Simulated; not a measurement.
# Se15Cr10STl2, r2SCAN: a self-consistent calculation at fixed positions

Program: an electronic-structure code (development build), plane waves with its own PAW datasets. The cell is a crystal's, with a point defect. It was generated, and needn't be a real material.

## Input

Lengths are in Å, energies in eV and positions fractional. Keys for the starting density, mixing and convergence are left out.

```yaml
crystal:
  lattice:
    - [-0.112045, 7.168389, 0.016586]
    - [9.250729, -1.937827, 0.214907]
    - [1.979615, 3.528871, -8.625645]
  atoms:
    - { symbol: Se, position: [0.131166, 0.864968, 0.666921] }
    - { symbol: Se, position: [0.660274, 0.85373, 0.64687] }
    - { symbol: Se, position: [0.361742, 0.147562, 0.348602] }
    - { symbol: Se, position: [0.852044, 0.153039, 0.352324] }
    - { symbol: Cr, position: [0.494724, 0.601452, 0.827504] }
    - { symbol: Cr, position: [0.966282, 0.595667, 0.857376] }
    - { symbol: Cr, position: [0.026476, 0.402618, 0.156724] }
    - { symbol: Cr, position: [0.541504, 0.415917, 0.148888] }
    - { symbol: Se, position: [0.318794, 0.348908, 0.014181] }
    - { symbol: Se, position: [0.859353, 0.338851, 0.002122] }
    - { symbol: Se, position: [0.152331, 0.663341, 0.994516] }
    - { symbol: Se, position: [0.666906, 0.650636, 0.99468] }
    - { symbol: Cr, position: [0.313955, 0.323754, 0.536359] }
    - { symbol: Cr, position: [0.82107, 0.317571, 0.518976] }
    - { symbol: Cr, position: [0.164927, 0.698495, 0.48242] }
    - { symbol: Cr, position: [0.681662, 0.697908, 0.488021] }
    - { symbol: Se, position: [0.450705, 0.187275, 0.679979] }
    - { symbol: Se, position: [0.936668, 0.180816, 0.676788] }
    - { symbol: S, position: [0.047184, 0.826885, 0.306778] }
    - { symbol: Se, position: [0.544275, 0.831009, 0.308198] }
    - { symbol: Se, position: [0.324043, 0.516062, 0.644078] }
    - { symbol: Se, position: [0.815649, 0.538011, 0.66417] }
    - { symbol: Se, position: [0.209492, 0.485994, 0.345539] }
    - { symbol: Se, position: [0.705721, 0.490526, 0.345015] }
    - { symbol: Cr, position: [0.996125, 0.996143, 0.507524] }
    - { symbol: Cr, position: [0.498396, 0.988319, 0.511725] }
    - { symbol: Tl, position: [0.01174, 0.014589, 0.998077] }
    - { symbol: Tl, position: [0.48133, 0.985347, 1.6e-05] }
kpoints:
  mp_grid: { grid: [3, 2, 2], shift: [0.5, 0.0, 0.0] }
magnetization:
  spin_polarized: false
scf:
  occupations: { method: fermi_dirac, width: 0.0515 }
  lower_state_search: "off"
hamiltonian:
  pseudopotentials: { kind: paw }
  xc: r2scan
basis:
  ecutwfc: 500
```

## Result

- Free energy: -139824.2603 eV per cell, -4993.7236 eV per atom (its zero depends on the PAW datasets)
- Energy extrapolated to zero smearing: -139824.0681 eV per cell
- Valence electrons: 412
- k-points at the start of the run: 8
- Spin: not polarised

Electrons near each atom are the smooth valence density's integral over a sphere (radii in Å: Se 1.40, Cr 1.40, S 1.32, Tl 1.40). The spheres may overlap, only waves up to 11 Å⁻¹ are summed, and the values aren't ionic charges.

| Atom | Electrons |
|---|---|
| Se 1 | 15.19 |
| Se 2 | 15.46 |
| Se 3 | 15.08 |
| Se 4 | 15.21 |
| Cr 5 | 13.39 |
| Cr 6 | 13.62 |
| Cr 7 | 13.60 |
| Cr 8 | 13.36 |
| Se 9 | 15.23 |
| Se 10 | 15.22 |
| Se 11 | 15.19 |
| Se 12 | 15.33 |
| Cr 13 | 13.59 |
| Cr 14 | 13.45 |
| Cr 15 | 13.29 |
| Cr 16 | 13.51 |
| Se 17 | 15.12 |
| Se 18 | 15.14 |
| S 19 | 5.25 |
| Se 20 | 15.03 |
| Se 21 | 15.30 |
| Se 22 | 15.22 |
| Se 23 | 15.10 |
| Se 24 | 15.12 |
| Cr 25 | 13.49 |
| Cr 26 | 13.39 |
| Tl 27 | 11.11 |
| Tl 28 | 11.11 |

Long-wave Fourier components of the smooth valence density, as its integral over the cell times exp(-iG·r), in electrons:

| h k l | d, Å | Re | Im |
|---|---|---|---|
| 0 1 0 | 9.024 | -48.2 | -4.33 |
| 0 0 1 | 8.680 | -54.2 | 12.3 |
| 0 1 1 | 7.020 | -59.7 | 8.14 |
| 1 0 1 | 6.562 | 7.37 | 3.88 |
| 1 0 0 | 6.408 | -3.29 | 6.71 |
| 1 -1 0 | 6.091 | 3.68 | 8.49 |
| 0 1 -1 | 5.697 | -13.5 | -1.64 |
| 1 -1 1 | 5.672 | 8.30 | 2.60 |
| 1 1 1 | 5.005 | -7.43 | -0.74 |
| 1 1 0 | 4.646 | -9.97 | -11.1 |
| 1 0 2 | 4.534 | 8.80 | -6.81 |
| 0 2 0 | 4.512 | 15.3 | -3.54 |
| 1 -1 -1 | 4.501 | -14.3 | -15.0 |
| 0 2 1 | 4.391 | 39.4 | -6.33 |

This state isn't known to be the ground state.
